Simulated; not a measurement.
# Si2Au, PBE: a self-consistent calculation at fixed positions

Program: an electronic-structure code (development build), plane waves with its own PAW datasets. The cell is a known structure type with other elements put in, then strained and with its atoms displaced. It was generated, and needn't be a real material.

## Input

Lengths are in Å, energies in eV and positions fractional. Keys for the starting density, mixing and convergence are left out.

```yaml
crystal:
  lattice:
    - [-0.001472, 3.298613, -0.002812]
    - [3.271491, -0.001464, -0.001799]
    - [1.637217, 1.652007, -4.020056]
  atoms:
    - { symbol: Si, position: [0.340456, 0.470919, 0.219873] }
    - { symbol: Si, position: [0.692716, 0.604137, 0.74188] }
    - { symbol: Au, position: [0.087324, 0.974083, 0.974281] }
kpoints:
  mp_grid: { grid: [6, 6, 5], shift: [0.5, 0.5, 0.0] }
magnetization:
  spin_polarized: false
scf:
  occupations: { method: fermi_dirac }
  lower_state_search: "off"
hamiltonian:
  pseudopotentials: { kind: paw }
  xc: pbe
basis:
  ecutwfc: 420
```

## Result

- Free energy: -14415.7027 eV per cell, -4805.2342 eV per atom (its zero depends on the PAW datasets)
- Energy extrapolated to zero smearing: -14415.6839 eV per cell
- Valence electrons: 27
- k-points at the start of the run: 90
- Spin: not polarised

Electrons near each atom are the smooth valence density's integral over a sphere (radii in Å: Si 1.40, Au 1.40). The spheres may overlap, only waves up to 11 Å⁻¹ are summed, and the values aren't ionic charges.

| Atom | Electrons |
|---|---|
| Si 1 | 4.60 |
| Si 2 | 4.01 |
| Au 3 | 18.58 |

Long-wave Fourier components of the smooth valence density, as its integral over the cell times exp(-iG·r), in electrons:

| h k l | d, Å | Re | Im |
|---|---|---|---|
| 0 0 1 | 4.018 | 14.4 | 2.32 |
| 1 0 1 | 3.053 | 8.81 | -4.55 |
| 1 0 0 | 3.050 | 8.99 | -6.08 |
| 0 1 1 | 3.031 | 10.0 | 3.91 |
| 0 1 0 | 3.029 | 9.57 | 2.44 |
| 1 -1 0 | 2.324 | 7.23 | -5.79 |
| 1 1 1 | 2.322 | 9.40 | -2.14 |
| 1 0 2 | 2.081 | 7.16 | -1.74 |
| 1 0 -1 | 2.078 | 5.66 | -4.88 |
| 0 1 2 | 2.074 | 6.58 | 3.49 |
| 0 1 -1 | 2.071 | 7.32 | 0.10 |
| 1 1 2 | 2.012 | 7.18 | -0.51 |
| 1 -1 1 | 2.012 | 6.15 | -3.72 |
| 1 -1 -1 | 2.011 | 4.58 | -5.48 |

This state isn't known to be the ground state.
